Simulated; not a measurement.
# Sb2Te4Sn, LDA with spin-orbit coupling: a self-consistent calculation at fixed positions

Program: an electronic-structure code (development build), plane waves with its own PAW datasets. The cell is strained, with displaced atoms. It was generated, and needn't be a real material.

## Input

Lengths are in Å, energies in eV and positions fractional. Keys for the starting density, mixing and convergence are left out.

```yaml
crystal:
  lattice:
    - [4.364521, 0.008468, -0.00782]
    - [-2.174927, 3.768026, 0.006756]
    - [-2.205037, 1.263782, 14.039198]
  atoms:
    - { symbol: Sb, position: [0.407938, 0.606779, 0.305689] }
    - { symbol: Sb, position: [0.61673, 0.420089, 0.728452] }
    - { symbol: Te, position: [0.264582, 0.951154, 0.442403] }
    - { symbol: Te, position: [0.901966, 0.09115, 0.562902] }
    - { symbol: Sn, position: [0.089551, 0.017908, 0.011776] }
    - { symbol: Te, position: [0.176057, 0.764383, 0.888068] }
    - { symbol: Te, position: [0.68464, 0.242791, 0.169258] }
kpoints:
  mp_grid: { grid: [5, 5, 2], shift: [0.5, 0.0, 0.0] }
magnetization:
  noncollinear: true
  spin_orbit: true
scf:
  occupations: { method: fermi_dirac }
hamiltonian:
  pseudopotentials: { kind: paw_fr }
  xc: lda
basis:
  ecutwfc: 420
```

## Result

- Free energy: -45875.0067 eV per cell, -6553.5724 eV per atom (its zero depends on the PAW datasets)
- Energy extrapolated to zero smearing: -45874.9606 eV per cell
- Valence electrons: 108
- k-points at the start of the run: 26
- Spin: spinor wavefunctions, with every site's spin moment under 0.01 μB

Electrons near each atom are the smooth valence density's integral over a sphere (radii in Å: Sb 1.40, Te 1.40, Sn 1.40). The spheres may overlap, only waves up to 11 Å⁻¹ are summed, and the values aren't ionic charges.

| Atom | Electrons |
|---|---|
| Sb 1 | 12.96 |
| Sb 2 | 12.86 |
| Te 3 | 14.11 |
| Te 4 | 14.02 |
| Sn 5 | 12.34 |
| Te 6 | 14.26 |
| Te 7 | 14.03 |

Long-wave Fourier components of the smooth valence density, as its integral over the cell times exp(-iG·r), in electrons:

| h k l | d, Å | Re | Im |
|---|---|---|---|
| 0 0 1 | 14.034 | -2.88 | -3.30 |
| 0 0 2 | 7.017 | 4.69 | 4.39 |
| 0 0 3 | 4.678 | -4.14 | 4.57 |
| 1 0 0 | 3.768 | 0.34 | -8.20 |
| 1 -1 -1 | 3.758 | -16.3 | -18.2 |
| 0 1 0 | 3.757 | 13.6 | -2.30 |
| 1 0 -1 | 3.726 | 9.90 | -13.1 |
| 0 1 1 | 3.714 | -6.26 | 0.79 |
| 1 -1 0 | 3.710 | -4.59 | -13.7 |
| 1 0 1 | 3.558 | 2.65 | 8.25 |
| 1 -1 -2 | 3.555 | -0.62 | 4.68 |
| 0 1 -1 | 3.549 | -1.35 | 4.67 |
| 0 0 4 | 3.509 | 5.33 | 5.56 |
| 1 0 -2 | 3.455 | -3.95 | -14.2 |

This state isn't known to be the ground state.
